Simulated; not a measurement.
# F6Br2, PBE: a self-consistent calculation at fixed positions

Program: an electronic-structure code (development build), plane waves with its own PAW datasets. The cell is strained, with displaced atoms. It was generated, and needn't be a real material.

## Input

Lengths are in Å, energies in eV and positions fractional. Keys for the starting density, mixing and convergence are left out.

```yaml
crystal:
  lattice:
    - [2.660301, 3.723446, 0.019874]
    - [2.591441, -3.673345, -0.058832]
    - [0.048553, -0.071368, -6.472819]
  atoms:
    - { symbol: F, position: [0.128475, 0.856631, 0.05373] }
    - { symbol: F, position: [0.846376, 0.093662, 0.520841] }
    - { symbol: F, position: [0.565574, 0.427376, 0.779605] }
    - { symbol: F, position: [0.455551, 0.563146, 0.287625] }
    - { symbol: F, position: [0.280349, 0.78188, 0.687074] }
    - { symbol: F, position: [0.788263, 0.259139, 0.192182] }
    - { symbol: Br, position: [0.352702, 0.631435, 0.97595] }
    - { symbol: Br, position: [0.669498, 0.34403, 0.442589] }
kpoints:
  mp_grid: { grid: [4, 4, 3], shift: [0.0, 0.0, 0.5] }
magnetization:
  spin_polarized: false
scf:
  occupations: { method: gaussian, width: 0.0724 }
  lower_state_search: "off"
hamiltonian:
  pseudopotentials: { kind: paw }
  xc: pbe
basis:
  ecutwfc: 420
```

## Result

- Free energy: -10405.6949 eV per cell, -1300.7119 eV per atom (its zero depends on the PAW datasets)
- Energy extrapolated to zero smearing: -10405.6949 eV per cell
- Valence electrons: 56
- k-points at the start of the run: 26
- Spin: not polarised

Electrons near each atom are the smooth valence density's integral over a sphere (radii in Å: F 0.96, Br 1.40). The spheres may overlap, only waves up to 11 Å⁻¹ are summed, and the values aren't ionic charges.

| Atom | Electrons |
|---|---|
| F 1 | 6.70 |
| F 2 | 6.79 |
| F 3 | 6.64 |
| F 4 | 6.72 |
| F 5 | 6.57 |
| F 6 | 6.68 |
| Br 7 | 6.44 |
| Br 8 | 7.28 |

Long-wave Fourier components of the smooth valence density, as its integral over the cell times exp(-iG·r), in electrons:

| h k l | d, Å | Re | Im |
|---|---|---|---|
| 0 0 1 | 6.471 | -0.57 | -2.30 |
| 1 0 0 | 4.320 | -8.01 | 1.60 |
| 0 1 0 | 4.243 | -6.37 | 0.61 |
| 1 -1 0 | 3.697 | -6.15 | 0.54 |
| 1 0 -1 | 3.594 | -4.87 | -6.19 |
| 1 0 1 | 3.593 | 7.43 | -11.8 |
| 0 1 1 | 3.589 | -7.59 | 8.41 |
| 0 1 -1 | 3.509 | 3.22 | 5.88 |
| 1 -1 -1 | 3.241 | -4.98 | -6.57 |
| 0 0 2 | 3.236 | -3.59 | -5.23 |
| 1 -1 1 | 3.180 | 4.49 | -6.72 |
| 1 1 0 | 2.625 | 32.1 | -1.39 |
| 0 1 2 | 2.604 | 14.5 | -7.16 |
| 1 0 -2 | 2.590 | 14.0 | 7.88 |

This state isn't known to be the ground state.
